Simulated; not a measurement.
# Sc10Pb6, r2SCAN: a self-consistent calculation at fixed positions

Program: an electronic-structure code (development build), plane waves with its own PAW datasets. The cell is a slab in vacuum. It was generated, and needn't be a real material.

## Input

Lengths are in Å, energies in eV and positions fractional. Keys for the starting density, mixing and convergence are left out.

```yaml
crystal:
  lattice:
    - [6.312731, 0.0, 0.0]
    - [-0.067199, 8.662056, 0.0]
    - [0.0, 0.0, 22.88664088]
  atoms:
    - { symbol: Sc, position: [0.024196, 0.589752, 0.48893895] }
    - { symbol: Sc, position: [0.514397, 0.053807, 0.5826844] }
    - { symbol: Sc, position: [0.034466, 0.100889, 0.59707735] }
    - { symbol: Sc, position: [0.484437, 0.582066, 0.48915286] }
    - { symbol: Pb, position: [0.355212, 0.402503, 0.58637861] }
    - { symbol: Pb, position: [0.729774, 0.76998, 0.56628478] }
    - { symbol: Pb, position: [0.282509, 0.462587, 0.3713957] }
    - { symbol: Pb, position: [0.710004, 0.244811, 0.50702333] }
    - { symbol: Pb, position: [0.27267, 0.889988, 0.50542218] }
    - { symbol: Pb, position: [0.750908, 0.680822, 0.3729432] }
    - { symbol: Sc, position: [0.248139, 0.198153, 0.45358818] }
    - { symbol: Sc, position: [0.782889, 0.958435, 0.45723432] }
    - { symbol: Sc, position: [0.238305, 0.807023, 0.37526829] }
    - { symbol: Sc, position: [0.71385, 0.481027, 0.62805665] }
    - { symbol: Sc, position: [0.269874, 0.72254, 0.6286043] }
    - { symbol: Sc, position: [0.735041, 0.289993, 0.38957763] }
kpoints:
  mp_grid: { grid: [3, 2, 1], shift: [0.0, 0.0, 0.0] }
magnetization:
  spin_polarized: false
scf:
  occupations: { method: cold, width: 0.0451 }
  lower_state_search: "off"
hamiltonian:
  pseudopotentials: { kind: paw }
  xc: r2scan
efield:
  axis: 3
  dipole_correction: true
basis:
  ecutwfc: 500
```

## Result

- Free energy: -92927.9708 eV per cell, -5807.9982 eV per atom (its zero depends on the PAW datasets)
- Energy extrapolated to zero smearing: -92927.9706 eV per cell
- Valence electrons: 194
- k-points at the start of the run: 4
- Spin: not polarised

Electrons near each atom are the smooth valence density's integral over a sphere (radii in Å: Sc 1.40, Pb 1.40). The spheres may overlap, only waves up to 11 Å⁻¹ are summed, and the values aren't ionic charges.

| Atom | Electrons |
|---|---|
| Sc 1 | 9.36 |
| Sc 2 | 9.60 |
| Sc 3 | 9.27 |
| Sc 4 | 9.51 |
| Pb 5 | 12.31 |
| Pb 6 | 12.31 |
| Pb 7 | 12.11 |
| Pb 8 | 12.36 |
| Pb 9 | 12.32 |
| Pb 10 | 12.07 |
| Sc 11 | 9.31 |
| Sc 12 | 9.39 |
| Sc 13 | 9.26 |
| Sc 14 | 9.46 |
| Sc 15 | 9.26 |
| Sc 16 | 9.32 |

Long-wave Fourier components of the smooth valence density, as its integral over the cell times exp(-iG·r), in electrons:

| h k l | d, Å | Re | Im |
|---|---|---|---|
| 0 0 1 | 22.887 | -163 | -0.94 |
| 0 0 2 | 11.443 | 89.4 | -2.11 |
| 0 1 0 | 8.662 | -13.9 | 11.9 |
| 0 1 1 | 8.101 | 10.0 | -1.46 |
| 0 1 -1 | 8.101 | 3.92 | -14.2 |
| 0 0 3 | 7.629 | -13.3 | 8.77 |
| 0 1 2 | 6.907 | 4.97 | -9.69 |
| 0 1 -2 | 6.907 | 11.6 | 7.99 |
| 1 0 0 | 6.312 | -17.7 | -1.48 |
| 1 0 1 | 6.085 | 15.0 | -5.00 |
| 1 0 -1 | 6.085 | 15.1 | 5.35 |
| 0 1 3 | 5.725 | -19.8 | 13.2 |
| 0 1 -3 | 5.725 | -20.2 | 0.40 |
| 0 0 4 | 5.722 | -29.6 | -14.0 |

This state isn't known to be the ground state.
